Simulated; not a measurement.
# Mo2Te2Co2, PBE: a self-consistent calculation at fixed positions

Program: an electronic-structure code (development build), plane waves with its own PAW datasets. The cell matches entry 1521136 of the Crystallography Open Database, at 1.019 times its volume per atom.

## Input

Lengths are in Å, energies in eV and positions fractional. Keys for the starting density, mixing and convergence are left out.

```yaml
crystal:
  lattice:
    - [5.276445, 0.0, 0.0]
    - [0.0, 5.084033, 0.0]
    - [0.0, 0.0, 8.899271]
  atoms:
    - { symbol: Mo, position: [0.0, 0.0, 0.5498] }
    - { symbol: Mo, position: [0.5, 0.5, 0.4502] }
    - { symbol: Te, position: [0.0, 0.0, 0.0127] }
    - { symbol: Te, position: [0.5, 0.5, 0.9873] }
    - { symbol: Co, position: [0.0, 0.5, 0.2725] }
    - { symbol: Co, position: [0.5, 0.0, 0.7275] }
kpoints:
  mp_grid: { grid: [4, 4, 2], shift: [0.5, 0.0, 0.5] }
magnetization:
  spin_polarized: false
scf:
  occupations: { method: fermi_dirac }
  lower_state_search: "off"
hamiltonian:
  pseudopotentials: { kind: paw }
  xc: pbe
basis:
  ecutwfc: 420
```

## Result

- Free energy: -34106.8959 eV per cell, -5684.4826 eV per atom (its zero depends on the PAW datasets)
- Energy extrapolated to zero smearing: -34106.5750 eV per cell
- Valence electrons: 94
- k-points at the start of the run: 6
- Spin: not polarised

Electrons near each atom are the smooth valence density's integral over a sphere (radii in Å: Mo 1.40, Te 1.40, Co 1.39). The spheres may overlap, only waves up to 11 Å⁻¹ are summed, and the values aren't ionic charges.

| Atom | Electrons |
|---|---|
| Mo 1 | 11.91 |
| Mo 2 | 11.91 |
| Te 3 | 13.77 |
| Te 4 | 13.77 |
| Co 5 | 15.80 |
| Co 6 | 15.80 |

Long-wave Fourier components of the smooth valence density, as its integral over the cell times exp(-iG·r), in electrons:

| h k l | d, Å | Re | Im |
|---|---|---|---|
| 0 0 1 | 8.899 | 0.48 | 0.00 |
| 1 0 1 | 4.539 | 0.00 | -24.6 |
| 1 0 -1 | 4.539 | 0.00 | 24.6 |
| 0 0 2 | 4.450 | 12.7 | 0.00 |
| 0 1 1 | 4.414 | 0.00 | 33.1 |
| 0 1 -1 | 4.414 | 0.00 | -33.1 |
| 1 1 0 | 3.661 | 12.4 | 0.00 |
| 1 -1 0 | 3.661 | 12.4 | 0.00 |
| 1 0 2 | 3.402 | 0.00 | -5.56 |
| 1 0 -2 | 3.402 | 0.00 | 5.56 |
| 1 1 1 | 3.386 | 8.18 | 0.00 |
| 1 1 -1 | 3.386 | 8.18 | 0.00 |
| 1 -1 1 | 3.386 | 8.18 | 0.00 |
| 1 -1 -1 | 3.386 | 8.18 | 0.00 |

This state isn't known to be the ground state.
